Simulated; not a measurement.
# Nd4S7As4Se, a composed functional: a self-consistent calculation at fixed positions

Program: an electronic-structure code (development build), plane waves with its own PAW datasets. The cell is a crystal's, with a point defect. It was generated, and needn't be a real material.

## Input

Lengths are in Å, energies in eV and positions fractional. Keys for the starting density, mixing and convergence are left out.

```yaml
crystal:
  lattice:
    - [6.926044, 0.004796, -0.011821]
    - [0.005279, 7.666697, -0.006601]
    - [-1.089045, -0.006957, 7.168867]
  atoms:
    - { symbol: Nd, position: [0.827784, 0.078099, 0.212145] }
    - { symbol: Nd, position: [0.183872, 0.525096, 0.2891] }
    - { symbol: Nd, position: [0.211491, 0.945141, 0.77946] }
    - { symbol: Nd, position: [0.795897, 0.427357, 0.651549] }
    - { symbol: S, position: [0.425665, 0.570601, 0.720639] }
    - { symbol: S, position: [0.563618, 0.094447, 0.808941] }
    - { symbol: S, position: [0.584549, 0.38465, 0.253877] }
    - { symbol: S, position: [0.400799, 0.886085, 0.22387] }
    - { symbol: As, position: [0.420503, 0.138487, 0.467183] }
    - { symbol: As, position: [0.598643, 0.656761, 0.089024] }
    - { symbol: As, position: [0.591542, 0.825928, 0.5386] }
    - { symbol: As, position: [0.406058, 0.357035, 0.932709] }
    - { symbol: S, position: [0.062047, 0.189843, 0.499546] }
    - { symbol: S, position: [0.897101, 0.73786, 0.007967] }
    - { symbol: Se, position: [0.913036, 0.772864, 0.48973] }
    - { symbol: S, position: [0.061247, 0.266931, 0.968562] }
kpoints:
  mp_grid: { grid: [3, 3, 3], shift: [0.5, 0.5, 0.5] }
magnetization:
  spin_polarized: false
scf:
  occupations: { method: cold, width: 0.171 }
  lower_state_search: "off"
hamiltonian:
  pseudopotentials: { kind: paw }
  xc:
    exchange: { pbe: { weight: 1.0, kappa: 1.094, mu: 0.253 } }
    correlation: pbe
basis:
  ecutwfc: 420
```

## Result

- Free energy: -60869.2268 eV per cell, -3804.3267 eV per atom (its zero depends on the PAW datasets)
- Energy extrapolated to zero smearing: -60869.0703 eV per cell
- Valence electrons: 174
- k-points at the start of the run: 14
- Spin: not polarised

Electrons near each atom are the smooth valence density's integral over a sphere (radii in Å: Nd 1.40, S 1.32, As 1.40, Se 1.40). The spheres may overlap, only waves up to 11 Å⁻¹ are summed, and the values aren't ionic charges.

| Atom | Electrons |
|---|---|
| Nd 1 | 11.53 |
| Nd 2 | 11.44 |
| Nd 3 | 11.51 |
| Nd 4 | 11.47 |
| S 5 | 5.39 |
| S 6 | 5.36 |
| S 7 | 5.40 |
| S 8 | 5.30 |
| As 9 | 13.92 |
| As 10 | 14.00 |
| As 11 | 14.00 |
| As 12 | 14.07 |
| S 13 | 5.44 |
| S 14 | 5.32 |
| Se 15 | 15.18 |
| S 16 | 5.33 |

Long-wave Fourier components of the smooth valence density, as its integral over the cell times exp(-iG·r), in electrons:

| h k l | d, Å | Re | Im |
|---|---|---|---|
| 0 1 0 | 7.667 | 1.09 | 6.47 |
| 0 0 1 | 7.167 | -15.5 | -3.44 |
| 1 0 0 | 6.846 | -21.2 | 6.88 |
| 1 0 -1 | 5.375 | -14.2 | -4.37 |
| 0 1 -1 | 5.240 | -21.5 | -12.4 |
| 0 1 1 | 5.231 | -12.5 | -7.24 |
| 1 1 0 | 5.109 | -14.2 | 3.09 |
| 1 -1 0 | 5.104 | 20.1 | -5.95 |
| 1 0 1 | 4.613 | -1.33 | -11.1 |
| 1 1 -1 | 4.405 | 7.64 | -3.03 |
| 1 -1 -1 | 4.397 | -6.85 | 10.4 |
| 1 -1 1 | 3.953 | 35.4 | 8.77 |
| 1 1 1 | 3.952 | 36.0 | -2.40 |
| 0 2 0 | 3.833 | -8.40 | 3.21 |

This state isn't known to be the ground state.
